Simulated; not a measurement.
# SiC3H10, r2SCAN: a self-consistent calculation at fixed positions

Program: an electronic-structure code (development build), plane waves with its own PAW datasets. The system is an isolated atom, molecule or cluster in a periodic box.

## Input

Lengths are in Å, energies in eV and positions fractional. Keys for the starting density, mixing and convergence are left out.

```yaml
crystal:
  lattice:
    - [14.333482, 0.0, 0.0]
    - [0.0, 11.704034, 0.0]
    - [0.0, 0.0, 11.641455]
  atoms:
    - { symbol: Si, position: [0.369241036, 0.503060001, 0.473031362] }
    - { symbol: C, position: [0.490910693, 0.460828757, 0.464162687] }
    - { symbol: C, position: [0.547950726, 0.547155499, 0.540082733] }
    - { symbol: C, position: [0.654505705, 0.506296099, 0.530197743] }
    - { symbol: H, position: [0.309009742, 0.396209037, 0.465207904] }
    - { symbol: H, position: [0.347497043, 0.557649249, 0.578758532] }
    - { symbol: H, position: [0.344352598, 0.570094544, 0.381226275] }
    - { symbol: H, position: [0.502856942, 0.378432391, 0.519945739] }
    - { symbol: H, position: [0.50983715, 0.46114523, 0.380466678] }
    - { symbol: H, position: [0.540416593, 0.621567609, 0.502025447] }
    - { symbol: H, position: [0.527910321, 0.55358136, 0.619533322] }
    - { symbol: H, position: [0.690990258, 0.582941875, 0.563820237] }
    - { symbol: H, position: [0.668076289, 0.499656515, 0.450111698] }
    - { symbol: H, position: [0.661026883, 0.440152087, 0.581525356] }
kpoints:
  mp_grid: { grid: [1, 1, 1], shift: [0.0, 0.0, 0.0] }
magnetization:
  spin_polarized: false
scf:
  occupations: { method: fixed }
  lower_state_search: "off"
hamiltonian:
  pseudopotentials: { kind: paw }
  xc: r2scan
basis:
  ecutwfc: 500
```

## Result

- Free energy: -1553.1599 eV per cell, -110.9400 eV per atom (its zero depends on the PAW datasets)
- Valence electrons: 26
- k-points at the start of the run: 1
- Spin: not polarised

Electrons near each atom are the smooth valence density's integral over a sphere (radii in Å: Si 1.40, C 1.06, H 0.66). The spheres may overlap, only waves up to 11 Å⁻¹ are summed, and the values aren't ionic charges.

| Atom | Electrons |
|---|---|
| Si 1 | 4.41 |
| C 2 | 4.56 |
| C 3 | 4.78 |
| C 4 | 4.81 |
| H 5 | 0.72 |
| H 6 | 0.77 |
| H 7 | 0.81 |
| H 8 | 0.78 |
| H 9 | 0.98 |
| H 10 | 1.04 |
| H 11 | 1.05 |
| H 12 | 0.86 |
| H 13 | 1.07 |
| H 14 | 1.03 |

Long-wave Fourier components of the smooth valence density, as its integral over the cell times exp(-iG·r), in electrons:

| h k l | d, Å | Re | Im |
|---|---|---|---|
| 1 0 0 | 14.334 | -19.1 | 1.87 |
| 0 1 0 | 11.704 | -23.5 | 0.76 |
| 0 0 1 | 11.642 | -23.5 | 0.48 |
| 1 1 0 | 9.066 | 16.5 | -2.50 |
| 1 -1 0 | 9.066 | 18.0 | -1.46 |
| 1 0 1 | 9.037 | 15.0 | -2.20 |
| 1 0 -1 | 9.037 | 19.5 | -1.73 |
| 0 1 1 | 8.254 | 20.4 | -1.00 |
| 0 1 -1 | 8.254 | 22.1 | -0.13 |
| 2 0 0 | 7.167 | 5.53 | -2.59 |
| 1 1 1 | 7.153 | -12.0 | 2.48 |
| 1 1 -1 | 7.153 | -17.5 | 2.40 |
| 1 -1 1 | 7.153 | -15.1 | 1.99 |
| 1 -1 -1 | 7.153 | -17.7 | 1.30 |

This state isn't known to be the ground state.
